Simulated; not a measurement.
# RhN6C6H3, PBE: a self-consistent calculation at fixed positions

Program: an electronic-structure code (development build), plane waves with its own PAW datasets. The cell is a known structure type with other elements put in, then strained and with its atoms displaced. It was generated, and needn't be a real material.

## Input

Lengths are in Å, energies in eV and positions fractional. Keys for the starting density, mixing and convergence are left out.

```yaml
crystal:
  lattice:
    - [6.446007, -0.000124, 0.002971]
    - [-3.223111, 5.61499, -0.00511]
    - [0.00265, -0.003733, 5.833804]
  atoms:
    - { symbol: Rh, position: [0.979497, 0.007479, 0.985845] }
    - { symbol: "N", position: [0.381699, 0.98898, 0.314425] }
    - { symbol: "N", position: [0.980499, 0.381917, 0.321881] }
    - { symbol: "N", position: [0.622287, 0.595914, 0.314483] }
    - { symbol: "N", position: [0.989262, 0.592374, 0.666636] }
    - { symbol: "N", position: [0.597375, 0.984473, 0.704117] }
    - { symbol: "N", position: [0.356436, 0.381052, 0.676473] }
    - { symbol: C, position: [0.243255, 0.996511, 0.194578] }
    - { symbol: C, position: [0.967303, 0.229349, 0.206674] }
    - { symbol: C, position: [0.743035, 0.745994, 0.196331] }
    - { symbol: C, position: [0.988518, 0.749696, 0.799336] }
    - { symbol: C, position: [0.761539, 0.995239, 0.830694] }
    - { symbol: C, position: [0.250019, 0.235003, 0.79227] }
    - { symbol: H, position: [0.484598, 0.003162, 0.469712] }
    - { symbol: H, position: [0.991462, 0.501649, 0.50179] }
    - { symbol: H, position: [0.479275, 0.510205, 0.511498] }
kpoints:
  mp_grid: { grid: [3, 3, 3], shift: [0.5, 0.5, 0.5] }
magnetization:
  spin_polarized: false
scf:
  occupations: { method: fermi_dirac }
  lower_state_search: "off"
hamiltonian:
  pseudopotentials: { kind: paw }
  xc: pbe
basis:
  ecutwfc: 420
```

## Result

- Free energy: -10251.9098 eV per cell, -640.7444 eV per atom (its zero depends on the PAW datasets)
- Energy extrapolated to zero smearing: -10251.9098 eV per cell
- Valence electrons: 74
- k-points at the start of the run: 14
- Spin: not polarised

Electrons near each atom are the smooth valence density's integral over a sphere (radii in Å: Rh 1.40, N 1.02, C 1.06, H 0.66). The spheres may overlap, only waves up to 11 Å⁻¹ are summed, and the values aren't ionic charges.

| Atom | Electrons |
|---|---|
| Rh 1 | 17.68 |
| N 2 | 5.49 |
| N 3 | 5.40 |
| N 4 | 5.43 |
| N 5 | 5.20 |
| N 6 | 5.11 |
| N 7 | 5.58 |
| C 8 | 4.59 |
| C 9 | 4.67 |
| C 10 | 4.75 |
| C 11 | 4.16 |
| C 12 | 4.88 |
| C 13 | 4.98 |
| H 14 | 0.78 |
| H 15 | 0.86 |
| H 16 | 0.64 |

Long-wave Fourier components of the smooth valence density, as its integral over the cell times exp(-iG·r), in electrons:

| h k l | d, Å | Re | Im |
|---|---|---|---|
| 0 0 1 | 5.834 | 8.05 | 1.06 |
| 0 1 0 | 5.615 | 16.1 | -0.80 |
| 1 -1 0 | 5.591 | 15.3 | 2.40 |
| 1 0 0 | 5.590 | 16.4 | 2.74 |
| 0 1 -1 | 4.048 | 18.7 | -1.34 |
| 0 1 1 | 4.043 | 19.0 | 1.10 |
| 1 -1 1 | 4.039 | 15.4 | 4.82 |
| 1 0 1 | 4.037 | 17.0 | 4.09 |
| 1 0 -1 | 4.036 | 14.3 | 1.72 |
| 1 -1 -1 | 4.034 | 18.4 | 1.04 |
| 1 -2 0 | 3.237 | -3.15 | 3.15 |
| 1 1 0 | 3.237 | -3.76 | -1.16 |
| 2 -1 0 | 3.223 | -3.44 | 2.70 |
| 0 0 2 | 2.917 | -11.3 | 2.34 |

This state isn't known to be the ground state.
